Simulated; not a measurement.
# Cr2Mn2F10, PBE: a self-consistent calculation at fixed positions

Program: an electronic-structure code (development build), plane waves with its own PAW datasets. The cell matches entry 1000160 of the Crystallography Open Database, at 1.012 times its volume per atom.

## Input

Lengths are in Å, energies in eV and positions fractional. Keys for the starting density, mixing and convergence are left out.

```yaml
crystal:
  lattice:
    - [4.445107, 3.157653, 0.0]
    - [4.445107, -3.157653, 0.0]
    - [3.185209, 0.0, -6.689947]
  atoms:
    - { symbol: Cr, position: [0.0, 0.0, 0.0] }
    - { symbol: Cr, position: [0.0, 0.0, 0.5] }
    - { symbol: Mn, position: [0.4993, 0.5007, 0.75] }
    - { symbol: Mn, position: [0.5007, 0.4993, 0.25] }
    - { symbol: F, position: [0.8943, 0.1057, 0.75] }
    - { symbol: F, position: [0.1057, 0.8943, 0.25] }
    - { symbol: F, position: [0.7407, 0.3203, 0.0293] }
    - { symbol: F, position: [0.6797, 0.2593, 0.4707] }
    - { symbol: F, position: [0.2593, 0.6797, 0.9707] }
    - { symbol: F, position: [0.3203, 0.7407, 0.5293] }
    - { symbol: F, position: [0.2853, 0.2079, 0.897] }
    - { symbol: F, position: [0.7921, 0.7147, 0.603] }
    - { symbol: F, position: [0.7147, 0.7921, 0.103] }
    - { symbol: F, position: [0.2079, 0.2853, 0.397] }
kpoints:
  mp_grid: { grid: [4, 4, 3], shift: [0.0, 0.0, 0.0] }
magnetization:
  spin_polarized: false
scf:
  occupations: { method: fermi_dirac }
  lower_state_search: "off"
hamiltonian:
  pseudopotentials: { kind: paw }
  xc: pbe
basis:
  ecutwfc: 420
```

## Result

- Free energy: -22633.7361 eV per cell, -1616.6954 eV per atom (its zero depends on the PAW datasets)
- Energy extrapolated to zero smearing: -22633.2570 eV per cell
- Valence electrons: 128
- k-points at the start of the run: 17
- Spin: not polarised

Electrons near each atom are the smooth valence density's integral over a sphere (radii in Å: Cr 1.40, Mn 1.40, F 0.96). The spheres may overlap, only waves up to 11 Å⁻¹ are summed, and the values aren't ionic charges.

| Atom | Electrons |
|---|---|
| Cr 1 | 14.02 |
| Cr 2 | 14.02 |
| Mn 3 | 14.17 |
| Mn 4 | 14.17 |
| F 5 | 6.72 |
| F 6 | 6.72 |
| F 7 | 6.71 |
| F 8 | 6.71 |
| F 9 | 6.71 |
| F 10 | 6.71 |
| F 11 | 6.67 |
| F 12 | 6.67 |
| F 13 | 6.67 |
| F 14 | 6.67 |

Long-wave Fourier components of the smooth valence density, as its integral over the cell times exp(-iG·r), in electrons:

| h k l | d, Å | Re | Im |
|---|---|---|---|
| 0 1 0 | 4.963 | 2.28 | 0.00 |
| 1 0 0 | 4.963 | 2.28 | 0.00 |
| 0 1 1 | 4.616 | 3.47 | 0.00 |
| 1 0 1 | 4.616 | -3.47 | 0.00 |
| 1 1 0 | 4.013 | 55.0 | 0.00 |
| 0 1 -1 | 3.559 | -2.65 | 0.00 |
| 1 0 -1 | 3.559 | 2.65 | 0.00 |
| 1 1 2 | 3.382 | -2.24 | 0.00 |
| 0 0 2 | 3.345 | 14.0 | 0.00 |
| 0 1 2 | 3.195 | 48.0 | 0.00 |
| 1 0 2 | 3.195 | 48.0 | 0.00 |
| 1 -1 0 | 3.158 | 43.0 | 0.00 |
| 1 -1 -1 | 2.856 | 6.46 | 0.00 |
| 1 -1 1 | 2.856 | -6.46 | 0.00 |

This state isn't known to be the ground state.
